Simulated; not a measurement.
# Eu4, a composed functional: a self-consistent calculation at fixed positions

Program: an electronic-structure code (development build), plane waves with its own PAW datasets. The cell is a known structure type with other elements put in, at an estimated volume. It was generated, and needn't be a real material.

## Input

Lengths are in Å, energies in eV and positions fractional. Keys for the starting density, mixing and convergence are left out.

```yaml
crystal:
  lattice:
    - [1.861488, 3.22419, 0.0]
    - [-1.861488, 3.22419, 0.0]
    - [0.0, 0.0, 12.05627]
  atoms:
    - { symbol: Eu, position: [0.0, 0.0, 0.0], spin: 7.0 }
    - { symbol: Eu, position: [0.0, 0.0, 0.5], spin: -7.0 }
    - { symbol: Eu, position: [0.33333, 0.33334, 0.75], spin: 7.0 }
    - { symbol: Eu, position: [0.66666, 0.66667, 0.25], spin: -7.0 }
kpoints:
  mp_grid: { grid: [3, 3, 1], shift: [0, 0, 0] }
magnetization:
  spin_polarized: true
scf:
  occupations: { method: fermi_dirac, width: 0.013 }
hamiltonian:
  pseudopotentials: { kind: paw }
  xc: { preset: r2scan0, exx: 0.248 }
basis:
  ecutwfc: 500
```

## Result

The hybrid ran on the mesh above. Its free energy and density were then corrected to a 6×6×2 mesh, by adding the change that an r2SCAN run showed between the two meshes.

- Free energy: -35111.0518 eV per cell, -8777.7630 eV per atom (its zero depends on the PAW datasets)
- Valence electrons: 68
- k-points at the start of the run: 3
- Spin: collinear
- Total spin moment of the cell: about 0.0 μB

Electrons near each atom are the smooth valence density's integral over a sphere (radii in Å: Eu 1.40). The spheres may overlap, only waves up to 11 Å⁻¹ are summed, and the values aren't ionic charges. The spin moments are the program's own, from other spheres that don't overlap.

| Atom | Electrons | Spin moment, μB |
|---|---|---|
| Eu 1 | 14.92 | 7.38 |
| Eu 2 | 14.92 | -7.38 |
| Eu 3 | 14.93 | 7.57 |
| Eu 4 | 14.93 | -7.57 |

Long-wave Fourier components of the smooth valence density, as its integral over the cell times exp(-iG·r), in electrons:

| h k l | d, Å | Re | Im |
|---|---|---|---|
| 0 0 2 | 6.028 | -0.05 | -0.02 |
| 0 1 0 | 3.224 | 10.4 | 0.00 |
| 1 1 0 | 3.224 | 10.4 | 0.00 |
| 1 0 0 | 3.224 | 10.4 | 0.00 |
| 0 1 1 | 3.115 | 17.4 | -0.10 |
| 0 1 -1 | 3.115 | -17.4 | -0.10 |
| 1 1 1 | 3.115 | -17.4 | 0.10 |
| 1 1 -1 | 3.115 | 17.4 | 0.10 |
| 1 0 1 | 3.115 | 17.4 | -0.10 |
| 1 0 -1 | 3.115 | -17.4 | -0.10 |
| 0 0 4 | 3.014 | 39.2 | 0.01 |
| 0 1 2 | 2.843 | 27.9 | 0.05 |
| 0 1 -2 | 2.843 | 27.9 | -0.05 |
| 1 1 2 | 2.843 | 27.9 | 0.05 |

This state isn't known to be the ground state.
